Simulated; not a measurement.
# Ca2Mg4As4, r2SCAN: a self-consistent calculation at fixed positions

Program: an electronic-structure code (development build), plane waves with its own PAW datasets. The cell is strained, with displaced atoms. It was generated, and needn't be a real material.

## Input

Lengths are in Å, energies in eV and positions fractional. Keys for the starting density, mixing and convergence are left out.

```yaml
crystal:
  lattice:
    - [6.58594, 3.793971, -0.006763]
    - [-2.198959, 3.800286, 0.010371]
    - [-0.014074, 0.011548, 7.217288]
  atoms:
    - { symbol: Ca, position: [0.990059, 0.007897, 0.996014] }
    - { symbol: Ca, position: [0.505733, 0.493677, 0.014525] }
    - { symbol: Mg, position: [0.14953, 0.513619, 0.644628] }
    - { symbol: Mg, position: [0.685123, 0.041967, 0.630841] }
    - { symbol: Mg, position: [0.33214, 0.991167, 0.375198] }
    - { symbol: Mg, position: [0.847797, 0.495041, 0.391005] }
    - { symbol: As, position: [0.179255, 0.519694, 0.243516] }
    - { symbol: As, position: [0.662043, 0.998887, 0.250016] }
    - { symbol: As, position: [0.355678, 0.989197, 0.738753] }
    - { symbol: As, position: [0.840309, 0.473995, 0.745199] }
kpoints:
  mp_grid: { grid: [3, 4, 3], shift: [0.5, 0.5, 0.5] }
magnetization:
  spin_polarized: false
scf:
  occupations: { method: fermi_dirac }
  lower_state_search: "off"
hamiltonian:
  pseudopotentials: { kind: paw }
  xc: r2scan
basis:
  ecutwfc: 500
```

## Result

- Free energy: -30817.8281 eV per cell, -3081.7828 eV per atom (its zero depends on the PAW datasets)
- Energy extrapolated to zero smearing: -30817.8281 eV per cell
- Valence electrons: 120
- k-points at the start of the run: 18
- Spin: not polarised

Electrons near each atom are the smooth valence density's integral over a sphere (radii in Å: Ca 1.40, Mg 1.40, As 1.40). The spheres may overlap, only waves up to 11 Å⁻¹ are summed, and the values aren't ionic charges.

| Atom | Electrons |
|---|---|
| Ca 1 | 8.35 |
| Ca 2 | 8.37 |
| Mg 3 | 8.96 |
| Mg 4 | 9.05 |
| Mg 5 | 8.99 |
| Mg 6 | 8.95 |
| As 7 | 14.20 |
| As 8 | 14.21 |
| As 9 | 14.20 |
| As 10 | 14.37 |

Long-wave Fourier components of the smooth valence density, as the integral over the cell of the density times exp(-iG·r), in electrons:

| h k l | d, Å | Re | Im |
|---|---|---|---|
| 1 0 0 | 7.601 | 0.04 | 1.40 |
| 0 0 1 | 7.217 | -8.94 | 1.02 |
| 1 0 -1 | 5.238 | 1.50 | -3.04 |
| 1 0 1 | 5.229 | -3.50 | 1.90 |
| 0 1 0 | 4.391 | -0.06 | -1.45 |
| 1 -1 0 | 3.805 | -33.6 | 1.89 |
| 2 0 0 | 3.800 | -21.4 | 3.75 |
| 1 1 0 | 3.799 | -20.6 | 1.53 |
| 0 1 1 | 3.759 | 3.02 | -0.11 |
| 0 1 -1 | 3.743 | -4.45 | 0.75 |
| 0 0 2 | 3.609 | -33.5 | -3.99 |
| 1 -1 -1 | 3.373 | 7.18 | 8.07 |
| 1 1 1 | 3.366 | 40.9 | 1.61 |
| 2 0 -1 | 3.365 | 42.0 | -5.90 |

This state isn't known to be the ground state.
